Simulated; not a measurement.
# La4Ni2O8, PBE +U: a self-consistent calculation at fixed positions

Program: an electronic-structure code (development build), plane waves with its own PAW datasets. The cell matches entry 2002186 of the Crystallography Open Database, at 0.970 times its volume per atom.

## Input

Lengths are in Å, energies in eV and positions fractional. Keys for the starting density, mixing and convergence are left out.

```yaml
crystal:
  lattice:
    - [0.0, 0.0, 12.5533365]
    - [3.83637407, 0.0, 0.0]
    - [0.0, 3.83637407, 0.0]
  atoms:
    - { symbol: La, position: [0.3625, 0.0, 0.0] }
    - { symbol: La, position: [0.8625, 0.5, 0.5] }
    - { symbol: La, position: [0.1375, 0.5, 0.5] }
    - { symbol: La, position: [0.6375, 0.0, 0.0] }
    - { symbol: Ni, position: [0.0, 0.0, 0.0], spin: 2.0 }
    - { symbol: Ni, position: [0.5, 0.5, 0.5], spin: 2.0 }
    - { symbol: O, position: [0.0, 0.0, 0.5] }
    - { symbol: O, position: [0.5, 0.5, 0.0] }
    - { symbol: O, position: [0.0, 0.5, 0.0] }
    - { symbol: O, position: [0.5, 0.0, 0.5] }
    - { symbol: O, position: [0.1797, 0.0, 0.0] }
    - { symbol: O, position: [0.6797, 0.5, 0.5] }
    - { symbol: O, position: [0.3203, 0.5, 0.5] }
    - { symbol: O, position: [0.8203, 0.0, 0.0] }
kpoints:
  mp_grid: { grid: [2, 5, 5], shift: [0.5, 0.5, 0.5] }
magnetization:
  spin_polarized: true
scf:
  occupations: { method: methfessel_paxton, width: 0.186 }
hamiltonian:
  pseudopotentials: { kind: paw }
  xc: pbe
  hubbard:
    projectors: all-electron-ortho-atomic
    sites: [{ species: Ni, l: d, u_eff: 1.27 }]
basis:
  ecutwfc: 420
```

## Result

- Free energy: -41234.4832 eV per cell, -2945.3202 eV per atom (its zero depends on the PAW datasets)
- Energy extrapolated to zero smearing: -41234.4824 eV per cell
- Valence electrons: 128
- k-points at the start of the run: 25 (the crystal's symmetry wasn't imposed)
- Spin: collinear
- Total spin moment of the cell: about 3.2 μB

Electrons near each atom are the smooth valence density's integral over a sphere (radii in Å: La 1.40, Ni 1.38, O 0.95). The spheres may overlap, only waves up to 11 Å⁻¹ are summed, and the values aren't ionic charges. The spin moments are the program's own, from other spheres that don't overlap.

| Atom | Electrons | Spin moment, μB |
|---|---|---|
| La 1 | 8.27 | 0.00 |
| La 2 | 8.27 | 0.00 |
| La 3 | 8.27 | 0.00 |
| La 4 | 8.27 | 0.00 |
| Ni 5 | 18.35 | 1.27 |
| Ni 6 | 18.35 | 1.27 |
| O 7 | 5.75 | 0.06 |
| O 8 | 5.75 | 0.06 |
| O 9 | 5.75 | 0.06 |
| O 10 | 5.75 | 0.06 |
| O 11 | 5.63 | 0.07 |
| O 12 | 5.63 | 0.07 |
| O 13 | 5.63 | 0.07 |
| O 14 | 5.63 | 0.07 |

Long-wave Fourier components of the smooth valence density, as its integral over the cell times exp(-iG·r), in electrons:

| h k l | d, Å | Re | Im |
|---|---|---|---|
| 2 0 0 | 6.277 | 36.4 | 0.00 |
| 1 0 1 | 3.669 | 23.8 | 0.00 |
| 1 0 -1 | 3.669 | 23.8 | 0.00 |
| 1 1 0 | 3.669 | 23.8 | 0.00 |
| 1 -1 0 | 3.669 | 23.8 | 0.00 |
| 4 0 0 | 3.138 | 26.1 | 0.00 |
| 3 0 1 | 2.828 | 21.7 | 0.00 |
| 3 0 -1 | 2.828 | 21.7 | 0.00 |
| 3 1 0 | 2.828 | 21.7 | 0.00 |
| 3 -1 0 | 2.828 | 21.7 | 0.00 |
| 0 1 1 | 2.713 | 39.3 | 0.00 |
| 0 1 -1 | 2.713 | 39.3 | 0.00 |
| 2 1 1 | 2.490 | -3.02 | 0.00 |
| 2 1 -1 | 2.490 | -3.02 | 0.00 |

This state isn't known to be the ground state.
